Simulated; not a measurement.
# Ag4Hg2S4, PBE: a self-consistent calculation at fixed positions

Program: an electronic-structure code (development build), plane waves with its own PAW datasets. The cell is strained, with displaced atoms. It was generated, and needn't be a real material.

## Input

Lengths are in Å, energies in eV and positions fractional. Keys for the starting density, mixing and convergence are left out.

```yaml
crystal:
  lattice:
    - [4.104068, 0.036978, 0.018396]
    - [0.073281, 8.135096, 0.072204]
    - [-1.939701, 0.038996, 6.359479]
  atoms:
    - { symbol: Ag, position: [0.704389, 0.12328, 0.452739] }
    - { symbol: Ag, position: [0.339995, 0.648279, 0.083069] }
    - { symbol: Ag, position: [0.377505, 0.822852, 0.580673] }
    - { symbol: Ag, position: [0.601905, 0.300645, 0.892955] }
    - { symbol: Hg, position: [0.026573, 0.011384, 0.023125] }
    - { symbol: Hg, position: [0.059708, 0.516762, 0.523283] }
    - { symbol: S, position: [0.180267, 0.370563, 0.247448] }
    - { symbol: S, position: [0.819569, 0.903463, 0.239022] }
    - { symbol: S, position: [0.772946, 0.654777, 0.763164] }
    - { symbol: S, position: [0.223722, 0.117441, 0.736502] }
kpoints:
  mp_grid: { grid: [5, 3, 3], shift: [0.5, 0.0, 0.5] }
magnetization:
  spin_polarized: false
scf:
  occupations: { method: fermi_dirac }
  lower_state_search: "off"
hamiltonian:
  pseudopotentials: { kind: paw }
  xc: pbe
basis:
  ecutwfc: 420
```

## Result

- Free energy: -61595.7094 eV per cell, -6159.5709 eV per atom (its zero depends on the PAW datasets)
- Energy extrapolated to zero smearing: -61595.7089 eV per cell
- Valence electrons: 140
- k-points at the start of the run: 23
- Spin: not polarised

Electrons near each atom are the smooth valence density's integral over a sphere (radii in Å: Ag 1.40, Hg 1.40, S 1.32). The spheres may overlap, only waves up to 11 Å⁻¹ are summed, and the values aren't ionic charges.

| Atom | Electrons |
|---|---|
| Ag 1 | 18.05 |
| Ag 2 | 17.87 |
| Ag 3 | 18.18 |
| Ag 4 | 18.08 |
| Hg 5 | 18.93 |
| Hg 6 | 18.61 |
| S 7 | 5.24 |
| S 8 | 5.71 |
| S 9 | 5.43 |
| S 10 | 5.53 |

Long-wave Fourier components of the smooth valence density, as its integral over the cell times exp(-iG·r), in electrons:

| h k l | d, Å | Re | Im |
|---|---|---|---|
| 0 1 0 | 8.133 | 6.10 | 1.50 |
| 0 0 1 | 6.367 | -2.71 | 5.40 |
| 0 1 1 | 5.057 | 6.62 | -7.66 |
| 0 1 -1 | 4.971 | -1.10 | -1.98 |
| 0 2 0 | 4.067 | 4.77 | -13.9 |
| 1 0 0 | 3.930 | -1.63 | -7.64 |
| 1 0 -1 | 3.880 | 0.23 | 4.69 |
| 1 1 0 | 3.570 | 29.1 | 11.5 |
| 1 1 -1 | 3.518 | 23.8 | 2.23 |
| 1 -1 0 | 3.508 | -25.2 | 14.2 |
| 1 -1 -1 | 3.487 | 19.8 | -8.42 |
| 0 2 1 | 3.455 | -13.4 | -11.2 |
| 0 2 -1 | 3.400 | 3.64 | 10.6 |
| 0 0 2 | 3.184 | 40.9 | -10.4 |

This state isn't known to be the ground state.
